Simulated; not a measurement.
# Ag2LaIn, PBEsol: a self-consistent calculation at fixed positions

Program: an electronic-structure code (development build), plane waves with its own PAW datasets. The cell is a crystal's, with a point defect. It was generated, and needn't be a real material.

## Input

Lengths are in Å, energies in eV and positions fractional. Keys for the starting density, mixing and convergence are left out.

```yaml
crystal:
  lattice:
    - [0.164568, 3.30854, 3.575415]
    - [3.545129, 0.105944, 3.634038]
    - [3.579548, 3.401583, 0.071525]
  atoms:
    - { symbol: Ag, position: [0.27001, 0.193082, 0.265536] }
    - { symbol: La, position: [0.806511, 0.757124, 0.728528] }
    - { symbol: In, position: [0.969627, 0.059432, 0.954143] }
    - { symbol: Ag, position: [0.506396, 0.501007, 0.471558] }
kpoints:
  mp_grid: { grid: [5, 5, 5], shift: [0.0, 0.0, 0.0] }
magnetization:
  spin_polarized: false
scf:
  occupations: { method: fermi_dirac }
  lower_state_search: "off"
hamiltonian:
  pseudopotentials: { kind: paw }
  xc: pbesol
basis:
  ecutwfc: 420
```

## Result

- Free energy: -26731.3177 eV per cell, -6682.8294 eV per atom (its zero depends on the PAW datasets)
- Energy extrapolated to zero smearing: -26731.2910 eV per cell
- Valence electrons: 62
- k-points at the start of the run: 63
- Spin: not polarised

Electrons near each atom are the smooth valence density's integral over a sphere (radii in Å: Ag 1.40, La 1.40, In 1.40). The spheres may overlap, only waves up to 11 Å⁻¹ are summed, and the values aren't ionic charges.

| Atom | Electrons |
|---|---|
| Ag 1 | 18.16 |
| La 2 | 8.46 |
| In 3 | 11.70 |
| Ag 4 | 18.23 |

Long-wave Fourier components of the smooth valence density, as the integral over the cell of the density times exp(-iG·r), in electrons:

| h k l | d, Å | Re | Im |
|---|---|---|---|
| 1 1 1 | 4.109 | -9.20 | 8.02 |
| 0 0 1 | 4.004 | -8.01 | -8.94 |
| 0 1 0 | 3.937 | -0.74 | -11.3 |
| 1 0 0 | 3.855 | -5.55 | -6.89 |
| 1 1 0 | 3.567 | 4.09 | -3.43 |
| 0 1 1 | 3.474 | 3.73 | -2.36 |
| 1 0 1 | 3.298 | 2.92 | 9.63 |
| 1 2 1 | 2.536 | 29.3 | 4.01 |
| 1 1 2 | 2.465 | 29.1 | 5.66 |
| 1 0 -1 | 2.444 | 29.2 | -4.38 |
| 2 1 1 | 2.424 | 28.7 | 1.35 |
| 0 1 -1 | 2.419 | 26.8 | -1.49 |
| 1 -1 0 | 2.325 | 25.8 | -2.57 |
| 2 2 1 | 2.166 | 0.49 | -8.31 |

This state isn't known to be the ground state.
